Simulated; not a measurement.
# Ni2Dy2, PBE: a self-consistent calculation at fixed positions

Program: an electronic-structure code (development build), plane waves with its own PAW datasets. The cell is a known structure type with other elements put in, at an estimated volume. It was generated, and needn't be a real material.

## Input

Lengths are in Å, energies in eV and positions fractional. Keys for the starting density, mixing and convergence are left out.

```yaml
crystal:
  lattice:
    - [3.63475674, 0.0, 0.0]
    - [0.0, 7.26951348, 0.0]
    - [0.0, 0.0, 3.63475674]
  atoms:
    - { symbol: Ni, position: [0.5, 0.25, 0.5], spin: 2.0 }
    - { symbol: Ni, position: [0.5, 0.75, 0.5], spin: 2.0 }
    - { symbol: Dy, position: [0.0, 0.0, 0.0], spin: 5.0 }
    - { symbol: Dy, position: [0.0, 0.5, 0.0], spin: 5.0 }
kpoints:
  mp_grid: { grid: [5, 3, 5], shift: [0.5, 0.0, 0.5] }
magnetization:
  spin_polarized: true
scf:
  occupations: { method: fermi_dirac }
hamiltonian:
  pseudopotentials: { kind: paw }
  xc: pbe
basis:
  ecutwfc: 420
```

## Result

- Free energy: -32890.8786 eV per cell, -8222.7196 eV per atom (its zero depends on the PAW datasets)
- Energy extrapolated to zero smearing: -32890.6817 eV per cell
- Valence electrons: 76
- k-points at the start of the run: 38 (the crystal's symmetry wasn't imposed)
- Spin: collinear
- Total spin moment of the cell: about 9.6 μB

Electrons near each atom are the smooth valence density's integral over a sphere (radii in Å: Ni 1.38, Dy 1.40). The spheres may overlap, only waves up to 11 Å⁻¹ are summed, and the values aren't ionic charges. The spin moments are the program's own, from other spheres that don't overlap.

| Atom | Electrons | Spin moment, μB |
|---|---|---|
| Ni 1 | 17.24 | 0.02 |
| Ni 2 | 17.24 | 0.02 |
| Dy 3 | 17.79 | 4.69 |
| Dy 4 | 17.79 | 4.69 |

Long-wave Fourier components of the smooth valence density, as the integral over the cell of the density times exp(-iG·r), in electrons:

| h k l | d, Å | Re | Im |
|---|---|---|---|
| 0 0 1 | 3.635 | -1.28 | 0.00 |
| 0 2 0 | 3.635 | -1.28 | 0.00 |
| 1 0 0 | 3.635 | -1.28 | 0.00 |
| 0 2 1 | 2.570 | 47.3 | 0.00 |
| 0 2 -1 | 2.570 | 47.3 | 0.00 |
| 1 0 1 | 2.570 | 47.3 | 0.00 |
| 1 0 -1 | 2.570 | 47.3 | 0.00 |
| 1 2 0 | 2.570 | 47.3 | 0.00 |
| 1 -2 0 | 2.570 | 47.3 | 0.00 |
| 1 2 1 | 2.099 | -3.31 | 0.00 |
| 1 2 -1 | 2.099 | -3.31 | 0.00 |
| 1 -2 1 | 2.099 | -3.31 | 0.00 |
| 1 -2 -1 | 2.099 | -3.30 | 0.00 |
| 0 0 2 | 1.817 | 34.5 | 0.00 |

This state isn't known to be the ground state. An open f shell has many self-consistent states, and a run often ends in a higher one.
